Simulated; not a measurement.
# LaCoGa3, PBE: a self-consistent calculation at fixed positions

Program: an electronic-structure code (development build), plane waves with its own PAW datasets. The cell is a known structure type with other elements put in, then strained and with its atoms displaced. It was generated, and needn't be a real material.

## Input

Lengths are in Å, energies in eV and positions fractional. Keys for the starting density, mixing and convergence are left out.

```yaml
crystal:
  lattice:
    - [-0.042756, 4.159804, -0.110842]
    - [4.314933, -0.042756, 0.017853]
    - [2.114316, 2.193699, -5.31262]
  atoms:
    - { symbol: La, position: [0.152743, 0.148584, 0.727754] }
    - { symbol: Co, position: [0.507665, 0.548689, 0.95264] }
    - { symbol: Ga, position: [0.886343, 0.401452, 0.243567] }
    - { symbol: Ga, position: [0.36675, 0.831052, 0.245725] }
    - { symbol: Ga, position: [0.751451, 0.74421, 0.49919] }
kpoints:
  mp_grid: { grid: [5, 5, 4], shift: [0.0, 0.5, 0.5] }
magnetization:
  spin_polarized: false
scf:
  occupations: { method: fermi_dirac }
  lower_state_search: "off"
hamiltonian:
  pseudopotentials: { kind: paw }
  xc: pbe
basis:
  ecutwfc: 420
```

## Result

- Free energy: -22726.9147 eV per cell, -4545.3829 eV per atom (its zero depends on the PAW datasets)
- Energy extrapolated to zero smearing: -22726.8516 eV per cell
- Valence electrons: 67
- k-points at the start of the run: 50
- Spin: not polarised

Electrons near each atom are the smooth valence density's integral over a sphere (radii in Å: La 1.40, Co 1.39, Ga 1.40). The spheres may overlap, only waves up to 11 Å⁻¹ are summed, and the values aren't ionic charges.

| Atom | Electrons |
|---|---|
| La 1 | 8.22 |
| Co 2 | 16.63 |
| Ga 3 | 12.21 |
| Ga 4 | 12.22 |
| Ga 5 | 12.42 |

Long-wave Fourier components of the smooth valence density, as its integral over the cell times exp(-iG·r), in electrons:

| h k l | d, Å | Re | Im |
|---|---|---|---|
| 0 0 1 | 5.261 | 3.02 | -10.6 |
| 0 1 0 | 4.002 | -13.9 | 13.0 |
| 0 1 1 | 3.981 | -6.80 | -2.71 |
| 1 0 1 | 3.935 | -10.3 | -10.7 |
| 1 0 0 | 3.797 | -9.87 | 5.36 |
| 1 -1 0 | 3.023 | 7.35 | 3.90 |
| 1 1 1 | 2.963 | 7.98 | -2.50 |
| 1 0 2 | 2.752 | -13.5 | 5.09 |
| 0 1 -1 | 2.731 | -15.2 | -6.21 |
| 0 1 2 | 2.711 | -11.7 | 5.04 |
| 1 -1 1 | 2.671 | 1.65 | 26.5 |
| 0 0 2 | 2.630 | -1.61 | 4.68 |
| 1 1 2 | 2.618 | 1.23 | 21.6 |
| 1 0 -1 | 2.614 | -12.9 | -5.06 |

This state isn't known to be the ground state.
